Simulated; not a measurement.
# O8B4Ni2, LDA: a self-consistent calculation at fixed positions

Program: an electronic-structure code (development build), plane waves with its own PAW datasets. The cell is strained, with displaced atoms. It was generated, and needn't be a real material.

## Input

Lengths are in Å, energies in eV and positions fractional. Keys for the starting density, mixing and convergence are left out.

```yaml
crystal:
  lattice:
    - [4.789276, 2.970709, -0.018722]
    - [4.559911, -2.586726, -0.148399]
    - [1.482051, -0.040975, -4.315081]
  atoms:
    - { symbol: O, position: [0.508093, 0.799873, 0.005453] }
    - { symbol: O, position: [0.213107, 0.497264, 0.488333] }
    - { symbol: O, position: [0.51093, 0.189652, 0.999435] }
    - { symbol: O, position: [0.79565, 0.480405, 0.492121] }
    - { symbol: B, position: [0.902893, 0.730594, 0.373154] }
    - { symbol: B, position: [0.303813, 0.075395, 0.129768] }
    - { symbol: B, position: [0.084188, 0.286666, 0.615225] }
    - { symbol: B, position: [0.708379, 0.915655, 0.869204] }
    - { symbol: Ni, position: [0.354871, 0.652254, 0.755341] }
    - { symbol: Ni, position: [0.641216, 0.3278, 0.262005] }
    - { symbol: O, position: [0.943706, 0.753194, 0.007991] }
    - { symbol: O, position: [0.225657, 0.037541, 0.470471] }
    - { symbol: O, position: [0.041512, 0.216238, 0.975745] }
    - { symbol: O, position: [0.762972, 0.969296, 0.544662] }
kpoints:
  mp_grid: { grid: [4, 4, 4], shift: [0.0, 0.5, 0.0] }
magnetization:
  spin_polarized: false
scf:
  occupations: { method: fermi_dirac }
  lower_state_search: "off"
hamiltonian:
  pseudopotentials: { kind: paw }
  xc: lda
basis:
  ecutwfc: 420
```

## Result

- Free energy: -16591.4577 eV per cell, -1185.1041 eV per atom (its zero depends on the PAW datasets)
- Energy extrapolated to zero smearing: -16591.2896 eV per cell
- Valence electrons: 96
- k-points at the start of the run: 32
- Spin: not polarised

Electrons near each atom are the smooth valence density's integral over a sphere (radii in Å: O 0.95, B 1.15, Ni 1.38). The spheres may overlap, only waves up to 11 Å⁻¹ are summed, and the values aren't ionic charges.

| Atom | Electrons |
|---|---|
| O 1 | 5.94 |
| O 2 | 5.78 |
| O 3 | 5.93 |
| O 4 | 5.77 |
| B 5 | 3.97 |
| B 6 | 4.73 |
| B 7 | 4.66 |
| B 8 | 5.66 |
| Ni 9 | 17.55 |
| Ni 10 | 17.86 |
| O 11 | 5.90 |
| O 12 | 5.98 |
| O 13 | 5.80 |
| O 14 | 6.03 |

Long-wave Fourier components of the smooth valence density, as its integral over the cell times exp(-iG·r), in electrons:

| h k l | d, Å | Re | Im |
|---|---|---|---|
| 1 0 0 | 4.892 | -13.9 | 1.01 |
| 0 1 0 | 4.495 | -9.04 | -1.62 |
| 1 1 0 | 4.380 | 16.9 | 1.99 |
| 0 0 1 | 4.284 | -0.45 | 0.20 |
| 1 1 1 | 3.780 | -0.69 | 0.41 |
| 0 1 1 | 3.502 | -15.8 | 2.14 |
| 1 0 1 | 3.491 | 13.6 | 0.73 |
| 1 0 -1 | 3.008 | -23.7 | -0.78 |
| 0 1 -1 | 2.813 | 27.0 | 2.84 |
| 1 -1 0 | 2.769 | -6.96 | 1.06 |
| 2 1 0 | 2.688 | -22.9 | -2.91 |
| 2 1 1 | 2.654 | 20.8 | -0.94 |
| 1 1 -1 | 2.642 | -4.21 | -0.48 |
| 1 2 1 | 2.525 | -26.0 | -4.49 |

This state isn't known to be the ground state.
